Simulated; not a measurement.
# CaMg2Tl2, r2SCAN: a self-consistent calculation at fixed positions

Program: an electronic-structure code (development build), plane waves with its own PAW datasets. The cell is a known structure type with other elements put in, then strained and with its atoms displaced. It was generated, and needn't be a real material.

## Input

Lengths are in Å, energies in eV and positions fractional. Keys for the starting density, mixing and convergence are left out.

```yaml
crystal:
  lattice:
    - [4.740371, 0.044505, 0.116223]
    - [-2.331644, 4.231292, -0.038841]
    - [0.189049, 0.036194, 7.767388]
  atoms:
    - { symbol: Ca, position: [0.028262, 0.018311, 0.997581] }
    - { symbol: Mg, position: [0.372488, 0.663943, 0.622034] }
    - { symbol: Mg, position: [0.725243, 0.355191, 0.362922] }
    - { symbol: Tl, position: [0.33537, 0.673471, 0.192924] }
    - { symbol: Tl, position: [0.666813, 0.36355, 0.710639] }
kpoints:
  mp_grid: { grid: [4, 4, 3], shift: [0.5, 0.0, 0.0] }
magnetization:
  spin_polarized: false
scf:
  occupations: { method: gaussian, width: 0.1464 }
  lower_state_search: "off"
hamiltonian:
  pseudopotentials: { kind: paw }
  xc: r2scan
basis:
  ecutwfc: 500
```

## Result

- Free energy: -28591.4768 eV per cell, -5718.2954 eV per atom (its zero depends on the PAW datasets)
- Energy extrapolated to zero smearing: -28591.4585 eV per cell
- Valence electrons: 56
- k-points at the start of the run: 24
- Spin: not polarised

Electrons near each atom are the smooth valence density's integral over a sphere (radii in Å: Ca 1.40, Mg 1.40, Tl 1.40). The spheres may overlap, only waves up to 11 Å⁻¹ are summed, and the values aren't ionic charges.

| Atom | Electrons |
|---|---|
| Ca 1 | 8.31 |
| Mg 2 | 8.87 |
| Mg 3 | 8.84 |
| Tl 4 | 11.37 |
| Tl 5 | 11.44 |

Long-wave Fourier components of the smooth valence density, as its integral over the cell times exp(-iG·r), in electrons:

| h k l | d, Å | Re | Im |
|---|---|---|---|
| 0 0 1 | 7.760 | -2.67 | -0.07 |
| 0 1 0 | 4.253 | -12.5 | 0.91 |
| 1 0 0 | 4.170 | -9.29 | 1.04 |
| 1 -1 0 | 4.106 | -8.39 | 0.59 |
| 0 0 2 | 3.880 | -8.46 | -9.81 |
| 1 0 1 | 3.747 | 6.16 | -9.29 |
| 0 1 1 | 3.743 | 16.4 | 1.88 |
| 0 1 -1 | 3.716 | 8.28 | 3.46 |
| 1 -1 1 | 3.688 | 15.3 | 6.56 |
| 1 0 -1 | 3.603 | 14.3 | -3.53 |
| 1 -1 -1 | 3.573 | 5.41 | -1.84 |
| 1 0 2 | 2.910 | -1.98 | 4.80 |
| 0 1 2 | 2.879 | 24.7 | 3.97 |
| 1 -1 2 | 2.875 | 22.9 | 2.43 |

This state isn't known to be the ground state.
